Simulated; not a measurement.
# O6Ti2Hg2, a composed functional: a self-consistent calculation at fixed positions

Program: an electronic-structure code (development build), plane waves with its own PAW datasets. The cell matches entry 1528887 of the Crystallography Open Database, at 0.987 times its volume per atom.

## Input

Lengths are in Å, energies in eV and positions fractional. Keys for the starting density, mixing and convergence are left out.

```yaml
crystal:
  lattice:
    - [2.67774, 4.637981, 0.0]
    - [-2.67774, 4.637981, 0.0]
    - [-2.67774, 1.54599, 4.515598]
  atoms:
    - { symbol: O, position: [0.665, 0.085, 0.75] }
    - { symbol: O, position: [0.25, 0.915, 0.75] }
    - { symbol: O, position: [0.835, 0.5, 0.75] }
    - { symbol: O, position: [0.75, 0.085, 0.25] }
    - { symbol: O, position: [0.335, 0.915, 0.25] }
    - { symbol: O, position: [0.165, 0.5, 0.25] }
    - { symbol: Ti, position: [0.0, 0.0, 0.0] }
    - { symbol: Ti, position: [0.5, 0.0, 0.5] }
    - { symbol: Hg, position: [0.25, 0.5, 0.75] }
    - { symbol: Hg, position: [0.75, 0.5, 0.25] }
kpoints:
  mp_grid: { grid: [3, 3, 2], shift: [0, 0, 0] }
magnetization:
  spin_polarized: false
scf:
  occupations: { method: fermi_dirac }
hamiltonian:
  pseudopotentials: { kind: paw }
  xc: { preset: r2scan0, exx: 0.118 }
basis:
  ecutwfc: 500
```

## Result

The hybrid ran on the mesh above. Its free energy and density were then corrected to a 4×5×4 mesh, by adding the change that an r2SCAN run showed between the two meshes.

- Free energy: -36075.9661 eV per cell, -3607.5966 eV per atom (its zero depends on the PAW datasets)
- Valence electrons: 100
- k-points at the start of the run: 8
- Spin: not polarised

Electrons near each atom are the smooth valence density's integral over a sphere (radii in Å: O 0.95, Ti 1.40, Hg 1.40). The spheres may overlap, only waves up to 11 Å⁻¹ are summed, and the values aren't ionic charges.

| Atom | Electrons |
|---|---|
| O 1 | 5.76 |
| O 2 | 5.76 |
| O 3 | 5.76 |
| O 4 | 5.76 |
| O 5 | 5.76 |
| O 6 | 5.76 |
| Ti 7 | 11.79 |
| Ti 8 | 11.79 |
| Hg 9 | 18.50 |
| Hg 10 | 18.50 |

Long-wave Fourier components of the smooth valence density, as its integral over the cell times exp(-iG·r), in electrons:

| h k l | d, Å | Re | Im |
|---|---|---|---|
| 0 1 0 | 3.827 | -5.38 | 0.00 |
| 1 0 -1 | 3.827 | -5.38 | 0.00 |
| 1 1 1 | 3.827 | -5.38 | 0.00 |
| 1 1 -1 | 2.735 | 30.0 | 0.00 |
| 0 1 2 | 2.735 | 30.0 | 0.00 |
| 1 0 1 | 2.735 | 30.0 | 0.00 |
| 1 2 1 | 2.678 | 25.2 | 0.00 |
| 2 1 0 | 2.678 | 25.2 | 0.00 |
| 1 -1 -1 | 2.678 | 25.2 | 0.00 |
| 1 2 0 | 2.303 | 13.7 | 0.00 |
| 1 2 2 | 2.303 | -13.7 | 0.00 |
| 2 1 1 | 2.303 | 13.7 | 0.00 |
| 2 1 -1 | 2.303 | -13.7 | 0.00 |
| 1 -1 0 | 2.303 | -13.7 | 0.00 |

This state isn't known to be the ground state.
